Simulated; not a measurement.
# Zr4Pb2Zn10, PBE: a self-consistent calculation at fixed positions

Program: an electronic-structure code (development build), plane waves with its own PAW datasets. The cell is a known structure type with other elements put in, then strained and with its atoms displaced. It was generated, and needn't be a real material.

## Input

Lengths are in Å, energies in eV and positions fractional. Keys for the starting density, mixing and convergence are left out.

```yaml
crystal:
  lattice:
    - [4.19875, -0.03422, -0.047049]
    - [2.163151, -8.124478, 0.080191]
    - [0.096206, 0.113795, -8.57031]
  atoms:
    - { symbol: Zr, position: [0.800375, 0.401953, 0.754151] }
    - { symbol: Zr, position: [0.217555, 0.591437, 0.261759] }
    - { symbol: Zr, position: [0.013387, 0.003391, 0.98974] }
    - { symbol: Zr, position: [0.008831, 0.003406, 0.503589] }
    - { symbol: Pb, position: [0.479, 0.108844, 0.752665] }
    - { symbol: Pb, position: [0.561083, 0.8954, 0.24106] }
    - { symbol: Zn, position: [0.163386, 0.627767, 0.891664] }
    - { symbol: Zn, position: [0.814558, 0.375416, 0.388689] }
    - { symbol: Zn, position: [0.809282, 0.369374, 0.101412] }
    - { symbol: Zn, position: [0.20334, 0.623533, 0.609835] }
    - { symbol: Zn, position: [0.336496, 0.31189, 0.978034] }
    - { symbol: Zn, position: [0.670957, 0.680429, 0.491923] }
    - { symbol: Zn, position: [0.642744, 0.683908, 0.018548] }
    - { symbol: Zn, position: [0.348092, 0.315171, 0.518978] }
    - { symbol: Zn, position: [0.611152, 0.794868, 0.746328] }
    - { symbol: Zn, position: [0.398423, 0.220387, 0.237966] }
kpoints:
  mp_grid: { grid: [5, 3, 2], shift: [0.5, 0.5, 0.0] }
magnetization:
  spin_polarized: false
scf:
  occupations: { method: fermi_dirac }
  lower_state_search: "off"
hamiltonian:
  pseudopotentials: { kind: paw }
  xc: pbe
basis:
  ecutwfc: 420
```

## Result

- Free energy: -73739.8859 eV per cell, -4608.7429 eV per atom (its zero depends on the PAW datasets)
- Energy extrapolated to zero smearing: -73739.7654 eV per cell
- Valence electrons: 196
- k-points at the start of the run: 16
- Spin: not polarised

Electrons near each atom are the smooth valence density's integral over a sphere (radii in Å: Zr 1.40, Pb 1.40, Zn 1.40). The spheres may overlap, only waves up to 11 Å⁻¹ are summed, and the values aren't ionic charges.

| Atom | Electrons |
|---|---|
| Zr 1 | 9.92 |
| Zr 2 | 9.90 |
| Zr 3 | 9.82 |
| Zr 4 | 9.77 |
| Pb 5 | 12.41 |
| Pb 6 | 12.28 |
| Zn 7 | 11.50 |
| Zn 8 | 11.54 |
| Zn 9 | 11.56 |
| Zn 10 | 11.55 |
| Zn 11 | 11.68 |
| Zn 12 | 11.59 |
| Zn 13 | 11.59 |
| Zn 14 | 11.56 |
| Zn 15 | 11.45 |
| Zn 16 | 11.46 |

Long-wave Fourier components of the smooth valence density, as its integral over the cell times exp(-iG·r), in electrons:

| h k l | d, Å | Re | Im |
|---|---|---|---|
| 0 0 1 | 8.566 | 1.41 | 2.35 |
| 0 1 0 | 8.104 | -21.1 | -1.78 |
| 0 1 -1 | 5.966 | 12.3 | -2.88 |
| 0 1 1 | 5.811 | -9.05 | -0.42 |
| 0 0 2 | 4.283 | 7.52 | -1.07 |
| 1 1 0 | 4.080 | -18.3 | 1.93 |
| 0 2 0 | 4.052 | -18.6 | 0.41 |
| 1 0 0 | 4.047 | -20.2 | 1.75 |
| 0 1 -2 | 3.829 | -13.0 | 1.39 |
| 0 1 2 | 3.746 | -11.6 | -1.53 |
| 1 1 1 | 3.706 | -8.31 | -1.76 |
| 0 2 -1 | 3.701 | -18.3 | 0.95 |
| 1 0 1 | 3.700 | 3.56 | 1.07 |
| 1 1 -1 | 3.662 | 5.44 | -0.37 |

This state isn't known to be the ground state.
